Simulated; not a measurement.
# Br2O2Sc2, PBE: a self-consistent calculation at fixed positions

Program: an electronic-structure code (development build), plane waves with its own PAW datasets. The cell matches entry 2206575 of the Crystallography Open Database, at 1.049 times its volume per atom.

## Input

Lengths are in Å, energies in eV and positions fractional. Keys for the starting density, mixing and convergence are left out.

```yaml
crystal:
  lattice:
    - [3.607951, 0.0, 0.0]
    - [0.0, 4.018285, 0.0]
    - [0.0, 0.0, 8.840776]
  atoms:
    - { symbol: Br, position: [0.25, 0.25, 0.16758] }
    - { symbol: Br, position: [0.75, 0.75, 0.83242] }
    - { symbol: O, position: [0.75, 0.75, 0.4679] }
    - { symbol: O, position: [0.25, 0.25, 0.5321] }
    - { symbol: Sc, position: [0.75, 0.25, 0.39341] }
    - { symbol: Sc, position: [0.25, 0.75, 0.60659] }
kpoints:
  mp_grid: { grid: [5, 5, 2], shift: [0.0, 0.0, 0.0] }
magnetization:
  spin_polarized: false
scf:
  occupations: { method: fermi_dirac }
  lower_state_search: "off"
hamiltonian:
  pseudopotentials: { kind: paw }
  xc: pbe
basis:
  ecutwfc: 420
```

## Result

- Free energy: -10984.5770 eV per cell, -1830.7628 eV per atom (its zero depends on the PAW datasets)
- Energy extrapolated to zero smearing: -10984.5770 eV per cell
- Valence electrons: 48
- k-points at the start of the run: 18
- Spin: not polarised

Electrons near each atom are the smooth valence density's integral over a sphere (radii in Å: Br 1.40, O 0.95, Sc 1.40). The spheres may overlap, only waves up to 11 Å⁻¹ are summed, and the values aren't ionic charges.

| Atom | Electrons |
|---|---|
| Br 1 | 6.10 |
| Br 2 | 6.10 |
| O 3 | 5.72 |
| O 4 | 5.72 |
| Sc 5 | 9.74 |
| Sc 6 | 9.74 |

Long-wave Fourier components of the smooth valence density, as the integral over the cell of the density times exp(-iG·r), in electrons:

| h k l | d, Å | Re | Im |
|---|---|---|---|
| 0 0 1 | 8.841 | -20.8 | 0.00 |
| 0 0 2 | 4.420 | 8.70 | 0.00 |
| 0 1 1 | 3.658 | -13.7 | 0.00 |
| 0 1 -1 | 3.658 | 13.7 | 0.00 |
| 1 0 1 | 3.341 | 4.29 | 0.00 |
| 1 0 -1 | 3.341 | -4.29 | 0.00 |
| 0 1 2 | 2.973 | 3.87 | 0.00 |
| 0 1 -2 | 2.973 | -3.87 | 0.00 |
| 0 0 3 | 2.947 | -7.78 | 0.00 |
| 1 0 2 | 2.795 | -19.1 | 0.00 |
| 1 0 -2 | 2.795 | 19.1 | 0.00 |
| 1 1 0 | 2.685 | -1.54 | 0.00 |
| 1 -1 0 | 2.685 | 1.54 | 0.00 |
| 1 1 1 | 2.569 | -2.57 | 0.00 |

This state isn't known to be the ground state.
